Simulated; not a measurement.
# Al4Cu2Mg2, LDA: a self-consistent calculation at fixed positions

Program: an electronic-structure code (development build), plane waves with its own PAW datasets. The cell matches entry 7222567 of the Crystallography Open Database, at 0.994 times its volume per atom.

## Input

Lengths are in Å, energies in eV and positions fractional. Keys for the starting density, mixing and convergence are left out.

```yaml
crystal:
  lattice:
    - [4.003744, 0.0, 0.0]
    - [2.001872, -4.623082, 0.0]
    - [0.0, 0.0, -7.109517]
  atoms:
    - { symbol: Al, position: [0.35577, 0.28846, 0.9444] }
    - { symbol: Al, position: [0.64423, 0.71154, 0.4444] }
    - { symbol: Al, position: [0.64423, 0.71154, 0.0556] }
    - { symbol: Al, position: [0.35577, 0.28846, 0.5556] }
    - { symbol: Cu, position: [0.78008, 0.43984, 0.75], spin: 1, spin_axis: [-0.16221, 0.78511, 0.59774] }
    - { symbol: Cu, position: [0.21992, 0.56016, 0.25], spin: 1, spin_axis: [0.42463, 0.82753, -0.36726] }
    - { symbol: Mg, position: [0.0651, 0.8698, 0.75] }
    - { symbol: Mg, position: [0.9349, 0.1302, 0.25] }
kpoints:
  mp_grid: { grid: [5, 4, 3], shift: [0.5, 0.0, 0.0] }
magnetization:
  noncollinear: true
  spin_orbit: false
scf:
  occupations: { method: fermi_dirac }
hamiltonian:
  pseudopotentials: { kind: paw }
  xc: lda
basis:
  ecutwfc: 420
```

## Result

- Free energy: -18967.7153 eV per cell, -2370.9644 eV per atom (its zero depends on the PAW datasets)
- Energy extrapolated to zero smearing: -18967.6753 eV per cell
- Valence electrons: 70
- k-points at the start of the run: 22
- Spin: spinor wavefunctions, with every site's spin moment under 0.01 μB

Electrons near each atom are the smooth valence density's integral over a sphere (radii in Å: Al 1.40, Cu 1.40, Mg 1.40). The spheres may overlap, only waves up to 11 Å⁻¹ are summed, and the values aren't ionic charges.

| Atom | Electrons |
|---|---|
| Al 1 | 2.21 |
| Al 2 | 2.21 |
| Al 3 | 2.21 |
| Al 4 | 2.21 |
| Cu 5 | 18.87 |
| Cu 6 | 18.87 |
| Mg 7 | 8.97 |
| Mg 8 | 8.97 |

Long-wave Fourier components of the smooth valence density, as its integral over the cell times exp(-iG·r), in electrons:

| h k l | d, Å | Re | Im |
|---|---|---|---|
| 0 1 0 | 4.623 | -21.4 | 0.00 |
| 0 1 1 | 3.876 | 1.90 | 0.00 |
| 0 1 -1 | 3.876 | -1.90 | 0.00 |
| 1 0 0 | 3.674 | 17.6 | 0.00 |
| 1 1 0 | 3.674 | 17.6 | 0.00 |
| 0 0 2 | 3.555 | -43.7 | 0.00 |
| 1 0 1 | 3.264 | -23.1 | 0.00 |
| 1 0 -1 | 3.264 | 23.1 | 0.00 |
| 1 1 1 | 3.264 | 23.1 | 0.00 |
| 1 1 -1 | 3.264 | -23.1 | 0.00 |
| 0 1 2 | 2.818 | 16.6 | 0.00 |
| 0 1 -2 | 2.818 | 16.6 | 0.00 |
| 1 0 2 | 2.555 | -17.4 | 0.00 |
| 1 0 -2 | 2.555 | -17.4 | 0.00 |

This state isn't known to be the ground state.
